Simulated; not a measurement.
# H2Hf, r2SCAN: a self-consistent calculation at fixed positions

Program: an electronic-structure code (development build), plane waves with its own PAW datasets. The cell is strained, with displaced atoms. It was generated, and needn't be a real material.

## Input

Lengths are in Å, energies in eV and positions fractional. Keys for the starting density, mixing and convergence are left out.

```yaml
crystal:
  lattice:
    - [-1.750763, 1.841699, 2.306866]
    - [1.631721, -1.744324, 2.134267]
    - [1.784747, 1.778308, -2.229207]
  atoms:
    - { symbol: H, position: [0.764706, 0.243736, 0.579157] }
    - { symbol: H, position: [0.263623, 0.744412, 0.501745] }
    - { symbol: Hf, position: [0.999641, 0.998107, 0.03283] }
kpoints:
  mp_grid: { grid: [6, 7, 7], shift: [0.0, 0.5, 0.5] }
magnetization:
  spin_polarized: false
scf:
  occupations: { method: fermi_dirac, width: 0.1043 }
  lower_state_search: "off"
hamiltonian:
  pseudopotentials: { kind: paw }
  xc: r2scan
basis:
  ecutwfc: 500
```

## Result

- Free energy: -15766.3584 eV per cell, -5255.4528 eV per atom (its zero depends on the PAW datasets)
- Energy extrapolated to zero smearing: -15766.3481 eV per cell
- Valence electrons: 28
- k-points at the start of the run: 148
- Spin: not polarised

Electrons near each atom are the smooth valence density's integral over a sphere (radii in Å: H 0.66, Hf 1.40). The spheres may overlap, only waves up to 11 Å⁻¹ are summed, and the values aren't ionic charges.

| Atom | Electrons |
|---|---|
| H 1 | 0.74 |
| H 2 | 0.74 |
| Hf 3 | 24.06 |

Long-wave Fourier components of the smooth valence density, as its integral over the cell times exp(-iG·r), in electrons:

| h k l | d, Å | Re | Im |
|---|---|---|---|
| 1 0 0 | 2.865 | 16.9 | 0.05 |
| 1 0 -1 | 2.779 | 16.4 | 3.46 |
| 0 1 -1 | 2.744 | 15.6 | 3.42 |
| 0 1 0 | 2.635 | 15.7 | 0.18 |
| 0 0 1 | 2.509 | 13.8 | -2.83 |
| 1 -1 0 | 2.456 | 13.8 | 0.01 |
| 1 1 -1 | 2.216 | 12.2 | 2.76 |
| 1 -1 1 | 1.808 | 11.1 | -2.59 |
| 1 -1 -1 | 1.706 | 10.3 | 2.00 |
| 2 0 -1 | 1.706 | 10.4 | 2.12 |
| 1 1 -2 | 1.669 | 9.23 | 4.22 |
| 1 1 0 | 1.653 | 10.1 | 0.09 |
| 0 2 -1 | 1.591 | 9.14 | 2.21 |
| 2 -1 0 | 1.523 | 8.07 | -0.06 |

This state isn't known to be the ground state.
